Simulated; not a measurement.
# O8As2In2, PBE: a self-consistent calculation at fixed positions

Program: an electronic-structure code (development build), plane waves with its own PAW datasets. The cell is a known structure type with other elements put in, then strained and with its atoms displaced. It was generated, and needn't be a real material.

## Input

Lengths are in Å, energies in eV and positions fractional. Keys for the starting density, mixing and convergence are left out.

```yaml
crystal:
  lattice:
    - [2.634937, 3.952192, 0.015506]
    - [2.605085, -3.932009, 0.058829]
    - [-0.094767, 0.037342, -6.610853]
  atoms:
    - { symbol: O, position: [0.713233, 0.760775, 0.745151] }
    - { symbol: O, position: [0.291499, 0.236777, 0.250274] }
    - { symbol: O, position: [0.761522, 0.706824, 0.25327] }
    - { symbol: O, position: [0.239454, 0.285396, 0.75359] }
    - { symbol: As, position: [0.357512, 0.63396, 0.751674] }
    - { symbol: As, position: [0.637644, 0.360106, 0.253834] }
    - { symbol: In, position: [0.003156, 0.003574, 0.001137] }
    - { symbol: In, position: [0.000833, 0.996781, 0.50546] }
    - { symbol: O, position: [0.241043, 0.749191, 0.941148] }
    - { symbol: O, position: [0.748602, 0.246608, 0.436767] }
    - { symbol: O, position: [0.7536, 0.251011, 0.065953] }
    - { symbol: O, position: [0.245056, 0.76215, 0.565605] }
kpoints:
  mp_grid: { grid: [4, 4, 3], shift: [0.0, 0.5, 0.0] }
magnetization:
  spin_polarized: false
scf:
  occupations: { method: gaussian, width: 0.0558 }
  lower_state_search: "off"
hamiltonian:
  pseudopotentials: { kind: paw }
  xc: pbe
basis:
  ecutwfc: 420
```

## Result

- Free energy: -25436.4344 eV per cell, -2119.7029 eV per atom (its zero depends on the PAW datasets)
- Energy extrapolated to zero smearing: -25436.4344 eV per cell
- Valence electrons: 104
- k-points at the start of the run: 24
- Spin: not polarised

Electrons near each atom are the smooth valence density's integral over a sphere (radii in Å: O 0.95, As 1.40, In 1.40). The spheres may overlap, only waves up to 11 Å⁻¹ are summed, and the values aren't ionic charges.

| Atom | Electrons |
|---|---|
| O 1 | 6.04 |
| O 2 | 6.11 |
| O 3 | 6.12 |
| O 4 | 6.11 |
| As 5 | 19.42 |
| As 6 | 20.15 |
| In 7 | 11.87 |
| In 8 | 11.92 |
| O 9 | 6.07 |
| O 10 | 6.12 |
| O 11 | 6.11 |
| O 12 | 6.06 |

Long-wave Fourier components of the smooth valence density, as its integral over the cell times exp(-iG·r), in electrons:

| h k l | d, Å | Re | Im |
|---|---|---|---|
| 0 0 1 | 6.609 | -0.30 | 0.11 |
| 1 0 0 | 4.379 | 2.80 | -0.38 |
| 0 1 0 | 4.347 | 2.40 | -0.38 |
| 1 -1 0 | 3.942 | 12.8 | -1.37 |
| 0 1 -1 | 3.683 | 24.3 | -0.53 |
| 1 0 -1 | 3.680 | -24.5 | -1.63 |
| 1 0 1 | 3.621 | 25.2 | -0.14 |
| 0 1 1 | 3.583 | -24.8 | -0.10 |
| 1 -1 1 | 3.402 | -26.5 | 1.46 |
| 1 -1 -1 | 3.369 | 26.0 | 0.30 |
| 0 0 2 | 3.304 | -10.3 | -0.22 |
| 0 1 -2 | 2.669 | 26.5 | 1.65 |
| 1 0 -2 | 2.660 | 26.9 | 0.75 |
| 1 1 0 | 2.619 | 31.4 | 0.38 |

This state isn't known to be the ground state.
